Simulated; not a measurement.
# BRh3Ho, PBE: a self-consistent calculation at fixed positions

Program: an electronic-structure code (development build), plane waves with its own PAW datasets. The cell matches entry 1511185 of the Crystallography Open Database, at 1.048 times its volume per atom.

## Input

Lengths are in Å, energies in eV and positions fractional. Keys for the starting density, mixing and convergence are left out.

```yaml
crystal:
  lattice:
    - [4.22485833, 0.0, 0.0]
    - [0.0, 4.22485833, 0.0]
    - [0.0, 0.0, 4.22485833]
  atoms:
    - { symbol: B, position: [0.5, 0.5, 0.5] }
    - { symbol: Rh, position: [0.0, 0.5, 0.5] }
    - { symbol: Rh, position: [0.5, 0.0, 0.5] }
    - { symbol: Rh, position: [0.5, 0.5, 0.0] }
    - { symbol: Ho, position: [0.0, 0.0, 0.0] }
kpoints:
  mp_grid: { grid: [4, 4, 4], shift: [0.5, 0.5, 0.5] }
magnetization:
  spin_polarized: true
scf:
  occupations: { method: fermi_dirac, width: 0.0617 }
hamiltonian:
  pseudopotentials: { kind: paw }
  xc: pbe
basis:
  ecutwfc: 420
```

## Result

- Free energy: -30687.3980 eV per cell, -6137.4796 eV per atom (its zero depends on the PAW datasets)
- Energy extrapolated to zero smearing: -30687.3712 eV per cell
- Valence electrons: 75
- k-points at the start of the run: 32 (the crystal's symmetry wasn't imposed)
- Spin: collinear
- Total spin moment of the cell: about 4.0 μB

Electrons near each atom are the smooth valence density's integral over a sphere (radii in Å: B 1.15, Rh 1.40, Ho 1.40). The spheres may overlap, only waves up to 11 Å⁻¹ are summed, and the values aren't ionic charges. The spin moments are the program's own, from other spheres that don't overlap.

| Atom | Electrons | Spin moment, μB |
|---|---|---|
| B 1 | 3.33 | 0.00 |
| Rh 2 | 16.39 | 0.04 |
| Rh 3 | 16.39 | 0.04 |
| Rh 4 | 16.39 | 0.04 |
| Ho 5 | 18.91 | 3.84 |

Long-wave Fourier components of the smooth valence density, as its integral over the cell times exp(-iG·r), in electrons:

| h k l | d, Å | Re | Im |
|---|---|---|---|
| 0 0 1 | 4.225 | 0.98 | 0.00 |
| 0 1 0 | 4.225 | 0.98 | 0.00 |
| 1 0 0 | 4.225 | 0.98 | 0.00 |
| 0 1 1 | 2.987 | 4.05 | 0.00 |
| 0 1 -1 | 2.987 | 4.05 | 0.00 |
| 1 0 1 | 2.987 | 4.05 | 0.00 |
| 1 0 -1 | 2.987 | 4.05 | 0.00 |
| 1 1 0 | 2.987 | 4.05 | 0.00 |
| 1 -1 0 | 2.987 | 4.05 | 0.00 |
| 1 1 1 | 2.439 | 36.6 | 0.00 |
| 1 1 -1 | 2.439 | 36.6 | 0.00 |
| 1 -1 1 | 2.439 | 36.6 | 0.00 |
| 1 -1 -1 | 2.439 | 36.6 | 0.00 |
| 0 0 2 | 2.112 | 32.1 | 0.00 |

This state isn't known to be the ground state. An open f shell has many self-consistent states, and a run often ends in a higher one.
